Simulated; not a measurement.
# PaNa3F8, a composed functional: a self-consistent calculation at fixed positions

Program: an electronic-structure code (development build), plane waves with its own PAW datasets. The cell is disordered. It was generated, and needn't be a real material.

## Input

Lengths are in Å, energies in eV and positions fractional. Keys for the starting density, mixing and convergence are left out.

```yaml
crystal:
  lattice:
    - [5.185316, -0.759677, 0.580138]
    - [0.006284, 6.006161, 0.261852]
    - [1.62009, -0.169263, 5.478]
  atoms:
    - { symbol: Pa, position: [0.862407, 0.72964, 0.320791] }
    - { symbol: Na, position: [0.929564, 0.202722, 0.007212] }
    - { symbol: Na, position: [0.253536, 0.890202, 0.617759] }
    - { symbol: Na, position: [0.752009, 0.219662, 0.574494] }
    - { symbol: F, position: [0.178133, 0.433383, 0.625201] }
    - { symbol: F, position: [0.78693, 0.778206, 0.90381] }
    - { symbol: F, position: [0.157437, 0.575136, 0.897837] }
    - { symbol: F, position: [0.198568, 0.120482, 0.237234] }
    - { symbol: F, position: [0.470794, 0.205781, 0.318347] }
    - { symbol: F, position: [0.427228, 0.473696, 0.31636] }
    - { symbol: F, position: [0.677043, 0.505588, 0.023255] }
    - { symbol: F, position: [0.89618, 0.56064, 0.724727] }
kpoints:
  mp_grid: { grid: [4, 3, 4], shift: [0.5, 0.5, 0.0] }
magnetization:
  spin_polarized: false
scf:
  occupations: { method: fermi_dirac }
  lower_state_search: "off"
hamiltonian:
  pseudopotentials: { kind: paw }
  xc:
    exchange: { pbe: { weight: 1.0, kappa: 1.216, mu: 0.1215 } }
    correlation: { pbe: { weight: 1.0, beta: 0.0418 } }
basis:
  ecutwfc: 420
```

## Result

- Free energy: -24293.3147 eV per cell, -2024.4429 eV per atom (its zero depends on the PAW datasets)
- Energy extrapolated to zero smearing: -24293.1073 eV per cell
- Valence electrons: 96
- k-points at the start of the run: 24
- Spin: not polarised

Electrons near each atom are the smooth valence density's integral over a sphere (radii in Å: Pa 1.40, Na 1.40, F 0.96). The spheres may overlap, only waves up to 11 Å⁻¹ are summed, and the values aren't ionic charges.

| Atom | Electrons |
|---|---|
| Pa 1 | 9.57 |
| Na 2 | 8.39 |
| Na 3 | 8.37 |
| Na 4 | 8.31 |
| F 5 | 6.71 |
| F 6 | 6.74 |
| F 7 | 6.70 |
| F 8 | 6.66 |
| F 9 | 6.75 |
| F 10 | 6.67 |
| F 11 | 6.75 |
| F 12 | 6.79 |

Long-wave Fourier components of the smooth valence density, as its integral over the cell times exp(-iG·r), in electrons:

| h k l | d, Å | Re | Im |
|---|---|---|---|
| 0 1 0 | 5.939 | -14.4 | -3.53 |
| 0 0 1 | 5.252 | -2.09 | -0.28 |
| 1 0 0 | 4.800 | 12.3 | 4.21 |
| 1 0 1 | 4.546 | 6.74 | 24.4 |
| 0 1 1 | 4.084 | -15.6 | -2.47 |
| 1 -1 0 | 4.053 | 2.64 | -10.9 |
| 0 1 -1 | 3.800 | 4.69 | 11.2 |
| 1 -1 1 | 3.766 | 0.08 | -16.2 |
| 1 1 0 | 3.478 | -3.05 | 2.30 |
| 1 1 1 | 3.471 | -0.28 | -10.1 |
| 1 0 -1 | 3.003 | 10.3 | -3.69 |
| 0 2 0 | 2.969 | -3.25 | -9.98 |
| 1 -1 -1 | 2.843 | 16.0 | 26.0 |
| 1 0 2 | 2.818 | -0.87 | 8.01 |

This state isn't known to be the ground state.
